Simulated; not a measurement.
# Ba2Bi2O6, PBE: a self-consistent calculation at fixed positions

Program: an electronic-structure code (development build), plane waves with its own PAW datasets. The cell matches entry 2100572 of the Crystallography Open Database, at 1.016 times its volume per atom.

## Input

Lengths are in Å, energies in eV and positions fractional. Keys for the starting density, mixing and convergence are left out.

```yaml
crystal:
  lattice:
    - [0.0, 4.410669, 4.410669]
    - [4.410669, 0.0, 4.410669]
    - [4.410669, 4.410669, 0.0]
  atoms:
    - { symbol: Ba, position: [0.25, 0.25, 0.25] }
    - { symbol: Ba, position: [0.75, 0.75, 0.75] }
    - { symbol: Bi, position: [0.0, 0.0, 0.0] }
    - { symbol: Bi, position: [0.5, 0.5, 0.5] }
    - { symbol: O, position: [0.7393, 0.2607, 0.2607] }
    - { symbol: O, position: [0.2607, 0.7393, 0.2607] }
    - { symbol: O, position: [0.2607, 0.7393, 0.7393] }
    - { symbol: O, position: [0.7393, 0.2607, 0.7393] }
    - { symbol: O, position: [0.2607, 0.2607, 0.7393] }
    - { symbol: O, position: [0.7393, 0.7393, 0.2607] }
kpoints:
  mp_grid: { grid: [4, 4, 4], shift: [0.0, 0.0, 0.0] }
magnetization:
  spin_polarized: false
scf:
  occupations: { method: gaussian, width: 0.0266 }
  lower_state_search: "off"
hamiltonian:
  pseudopotentials: { kind: paw }
  xc: pbe
basis:
  ecutwfc: 420
```

## Result

- Free energy: -40099.7270 eV per cell, -4009.9727 eV per atom (its zero depends on the PAW datasets)
- Energy extrapolated to zero smearing: -40099.7270 eV per cell
- Valence electrons: 86
- k-points at the start of the run: 8
- Spin: not polarised

Electrons near each atom are the smooth valence density's integral over a sphere (radii in Å: Ba 1.40, Bi 1.40, O 0.95). The spheres may overlap, only waves up to 11 Å⁻¹ are summed, and the values aren't ionic charges.

| Atom | Electrons |
|---|---|
| Ba 1 | 7.30 |
| Ba 2 | 7.30 |
| Bi 3 | 12.73 |
| Bi 4 | 13.16 |
| O 5 | 5.63 |
| O 6 | 5.63 |
| O 7 | 5.63 |
| O 8 | 5.63 |
| O 9 | 5.63 |
| O 10 | 5.63 |

Long-wave Fourier components of the smooth valence density, as the integral over the cell of the density times exp(-iG·r), in electrons:

| h k l | d, Å | Re | Im |
|---|---|---|---|
| 0 0 1 | 5.093 | -2.21 | 0.00 |
| 0 1 0 | 5.093 | -2.21 | 0.00 |
| 1 0 0 | 5.093 | -2.21 | 0.00 |
| 1 1 1 | 5.093 | -2.21 | 0.00 |
| 0 1 1 | 4.411 | 20.5 | 0.00 |
| 1 0 1 | 4.411 | 20.5 | 0.00 |
| 1 1 0 | 4.411 | 20.5 | 0.00 |
| 0 1 -1 | 3.119 | 14.4 | 0.00 |
| 1 0 -1 | 3.119 | 14.4 | 0.00 |
| 1 1 2 | 3.119 | 14.4 | 0.00 |
| 1 2 1 | 3.119 | 14.4 | 0.00 |
| 1 -1 0 | 3.119 | 14.4 | 0.00 |
| 2 1 1 | 3.119 | 14.4 | 0.00 |
| 0 1 2 | 2.660 | 0.60 | 0.00 |

This state isn't known to be the ground state.
